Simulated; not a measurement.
# KF6Au, r2SCAN: a self-consistent calculation at fixed positions

Program: an electronic-structure code (development build), plane waves with its own PAW datasets. The cell is a crystal's, with a point defect. It was generated, and needn't be a real material. It carries a charge of -2 e.

## Input

Lengths are in Å, energies in eV and positions fractional. Keys for the starting density, mixing and convergence are left out.

```yaml
crystal:
  lattice:
    - [3.99686, 2.399746, 2.35102]
    - [-3.944972, 2.244268, 2.409242]
    - [-0.108704, -4.344115, 2.113984]
  atoms:
    - { symbol: K, position: [0.528539, 0.486707, 0.481004] }
    - { symbol: F, position: [0.968911, 0.996874, 0.980234] }
    - { symbol: F, position: [0.341249, 0.258669, 0.938813] }
    - { symbol: F, position: [0.92792, 0.264819, 0.223194] }
    - { symbol: F, position: [0.269344, 0.968433, 0.231981] }
    - { symbol: Au, position: [0.078587, 0.682387, 0.744951] }
    - { symbol: F, position: [0.697879, 0.691228, 0.061489] }
    - { symbol: F, position: [0.712797, 0.016578, 0.706504] }
kpoints:
  mp_grid: { grid: [4, 4, 4], shift: [0.0, 0.0, 0.0] }
magnetization:
  spin_polarized: false
scf:
  occupations: { method: fermi_dirac }
  lower_state_search: "off"
hamiltonian:
  pseudopotentials: { kind: paw }
  xc: r2scan
total_charge: -2
basis:
  ecutwfc: 500
```

## Result

- Free energy: -19543.6476 eV per cell, -2442.9559 eV per atom (its zero depends on the PAW datasets)
- Energy extrapolated to zero smearing: -19543.5645 eV per cell
- Valence electrons: 72
- k-points at the start of the run: 36
- Spin: not polarised

Electrons near each atom are the smooth valence density's integral over a sphere (radii in Å: K 1.40, F 0.96, Au 1.40). The spheres may overlap, only waves up to 11 Å⁻¹ are summed, and the values aren't ionic charges.

| Atom | Electrons |
|---|---|
| K 1 | 7.95 |
| F 2 | 6.63 |
| F 3 | 6.68 |
| F 4 | 6.66 |
| F 5 | 6.64 |
| Au 6 | 17.77 |
| F 7 | 6.70 |
| F 8 | 6.63 |

Long-wave Fourier components of the smooth valence density, as the integral over the cell of the density times exp(-iG·r), in electrons:

| h k l | d, Å | Re | Im |
|---|---|---|---|
| 1 0 0 | 4.947 | 11.0 | -1.49 |
| 0 1 0 | 4.934 | 2.30 | 7.46 |
| 0 0 1 | 4.583 | 11.1 | 8.57 |
| 1 -1 0 | 3.968 | 4.98 | -7.39 |
| 1 0 -1 | 3.937 | 5.65 | -8.23 |
| 0 1 -1 | 3.802 | 20.8 | 2.22 |
| 1 1 0 | 3.156 | 3.93 | 7.17 |
| 1 1 -1 | 3.093 | 23.0 | 0.25 |
| 1 -1 -1 | 3.061 | 7.59 | 5.40 |
| 0 1 1 | 3.040 | -3.44 | -3.46 |
| 1 0 1 | 2.982 | 7.39 | 4.84 |
| 1 -1 1 | 2.942 | 12.2 | -8.09 |
| 2 0 -1 | 2.476 | -15.9 | 2.36 |
| 2 0 0 | 2.473 | 1.65 | -3.47 |

This state isn't known to be the ground state.
